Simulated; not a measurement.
# SrV, a composed functional: a self-consistent calculation at fixed positions

Program: an electronic-structure code (development build), plane waves with its own PAW datasets. The cell is a known structure type with other elements put in, then strained and with its atoms displaced. It was generated, and needn't be a real material.

## Input

Lengths are in Å, energies in eV and positions fractional. Keys for the starting density, mixing and convergence are left out.

```yaml
crystal:
  lattice:
    - [3.731734, 0.031308, -0.011255]
    - [0.031308, 3.66768, -0.065745]
    - [-0.011255, -0.065745, 3.742989]
  atoms:
    - { symbol: Sr, position: [0.039807, 0.967967, 0.113981] }
    - { symbol: V, position: [0.480122, 0.549346, 0.488551], spin: 2.0 }
kpoints:
  mp_grid: { grid: [3, 3, 3], shift: [0, 0, 0] }
magnetization:
  spin_polarized: true
scf:
  occupations: { method: fermi_dirac }
hamiltonian:
  pseudopotentials: { kind: paw }
  xc: { exchange: pbe, correlation: pbe, exx: { coeff: 0.166 } }
basis:
  ecutwfc: 420
```

## Result

The hybrid ran on the mesh above. Its free energy and density were then corrected to a 5×5×5 mesh, by adding the change that a PBE run showed between the two meshes.

- Free energy: -6455.0847 eV per cell, -3227.5423 eV per atom (its zero depends on the PAW datasets)
- Valence electrons: 23
- k-points at the start of the run: 14
- Spin: collinear
- Total spin moment of the cell: about 4.6 μB

Electrons near each atom are the smooth valence density's integral over a sphere (radii in Å: Sr 1.40, V 1.40). The spheres may overlap, only waves up to 11 Å⁻¹ are summed, and the values aren't ionic charges. The spin moments are the program's own, from other spheres that don't overlap.

| Atom | Electrons | Spin moment, μB |
|---|---|---|
| Sr 1 | 8.24 | 0.24 |
| V 2 | 11.95 | 3.11 |

Long-wave Fourier components of the smooth valence density, as its integral over the cell times exp(-iG·r), in electrons:

| h k l | d, Å | Re | Im |
|---|---|---|---|
| 0 0 1 | 3.741 | -5.20 | -4.49 |
| 1 0 0 | 3.731 | -3.93 | -2.63 |
| 0 1 0 | 3.666 | -3.48 | 4.03 |
| 0 1 -1 | 2.666 | 9.47 | 0.25 |
| 1 0 -1 | 2.649 | 11.1 | 2.17 |
| 1 1 0 | 2.637 | 11.3 | -1.58 |
| 1 0 1 | 2.635 | 9.61 | -1.67 |
| 1 -1 0 | 2.593 | 10.2 | 1.51 |
| 0 1 1 | 2.573 | 10.5 | -3.61 |
| 1 1 -1 | 2.186 | -3.91 | 3.41 |
| 1 -1 1 | 2.153 | -4.35 | -5.64 |
| 1 1 1 | 2.126 | -4.21 | -1.18 |
| 1 -1 -1 | 2.111 | -3.19 | -1.49 |
| 0 0 2 | 1.871 | 5.58 | -1.12 |

This state isn't known to be the ground state.
